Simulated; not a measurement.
# Ca2Pd6O8, a composed functional: a self-consistent calculation at fixed positions

Program: an electronic-structure code (development build), plane waves with its own PAW datasets. The cell is disordered. It was generated, and needn't be a real material.

## Input

Lengths are in Å, energies in eV and positions fractional. Keys for the starting density, mixing and convergence are left out.

```yaml
crystal:
  lattice:
    - [4.904178, 0.056101, -0.507794]
    - [0.116834, 6.217384, 0.376922]
    - [0.563036, 0.407009, 6.230378]
  atoms:
    - { symbol: Ca, position: [0.613607, 0.281712, 0.967835] }
    - { symbol: Ca, position: [0.442915, 0.469438, 0.549859] }
    - { symbol: Pd, position: [0.93858, 0.53259, 0.405642] }
    - { symbol: Pd, position: [0.354376, 0.870101, 0.920227] }
    - { symbol: Pd, position: [0.405531, 0.098655, 0.352686] }
    - { symbol: Pd, position: [0.851047, 0.910264, 0.826817] }
    - { symbol: Pd, position: [0.102115, 0.180492, 0.03383] }
    - { symbol: Pd, position: [0.879971, 0.946235, 0.349497] }
    - { symbol: O, position: [0.113231, 0.638465, 0.745439] }
    - { symbol: O, position: [0.037222, 0.569741, 0.052012] }
    - { symbol: O, position: [0.520059, 0.881659, 0.616351] }
    - { symbol: O, position: [0.226551, 0.803662, 0.502384] }
    - { symbol: O, position: [0.125588, 0.045894, 0.596697] }
    - { symbol: O, position: [0.241078, 0.409041, 0.223763] }
    - { symbol: O, position: [0.605199, 0.715803, 0.267056] }
    - { symbol: O, position: [0.461641, 0.583126, 0.094109] }
kpoints:
  mp_grid: { grid: [4, 3, 3], shift: [0.5, 0.5, 0.0] }
magnetization:
  spin_polarized: false
scf:
  occupations: { method: gaussian, width: 0.0122 }
  lower_state_search: "off"
hamiltonian:
  pseudopotentials: { kind: paw }
  xc: { exchange: r2scan, correlation: pbe }
basis:
  ecutwfc: 500
```

## Result

- Free energy: -50074.0122 eV per cell, -3129.6258 eV per atom (its zero depends on the PAW datasets)
- Energy extrapolated to zero smearing: -50074.0120 eV per cell
- Valence electrons: 176
- k-points at the start of the run: 18
- Spin: not polarised

Electrons near each atom are the smooth valence density's integral over a sphere (radii in Å: Ca 1.40, Pd 1.40, O 0.95). The spheres may overlap, only waves up to 11 Å⁻¹ are summed, and the values aren't ionic charges.

| Atom | Electrons |
|---|---|
| Ca 1 | 8.80 |
| Ca 2 | 8.76 |
| Pd 3 | 17.49 |
| Pd 4 | 17.60 |
| Pd 5 | 17.74 |
| Pd 6 | 17.50 |
| Pd 7 | 17.71 |
| Pd 8 | 17.56 |
| O 9 | 5.51 |
| O 10 | 5.48 |
| O 11 | 5.66 |
| O 12 | 5.61 |
| O 13 | 5.61 |
| O 14 | 5.68 |
| O 15 | 5.61 |
| O 16 | 5.62 |

Long-wave Fourier components of the smooth valence density, as its integral over the cell times exp(-iG·r), in electrons:

| h k l | d, Å | Re | Im |
|---|---|---|---|
| 0 0 1 | 6.218 | 0.94 | -15.5 |
| 0 1 0 | 6.178 | 26.1 | 14.5 |
| 1 0 0 | 4.929 | 11.0 | -15.3 |
| 0 1 1 | 4.690 | -9.87 | 1.61 |
| 0 1 -1 | 4.128 | 20.0 | -19.2 |
| 1 1 0 | 3.902 | -10.5 | 2.44 |
| 1 0 -1 | 3.892 | -0.38 | -5.97 |
| 1 0 1 | 3.834 | -0.16 | -7.59 |
| 1 -1 0 | 3.806 | 7.47 | -1.16 |
| 1 1 1 | 3.411 | 8.33 | 6.67 |
| 1 -1 -1 | 3.385 | 5.74 | 21.3 |
| 1 1 -1 | 3.208 | 12.2 | -30.7 |
| 1 -1 1 | 3.123 | -0.03 | 6.26 |
| 0 0 2 | 3.109 | 16.9 | 31.6 |

This state isn't known to be the ground state.
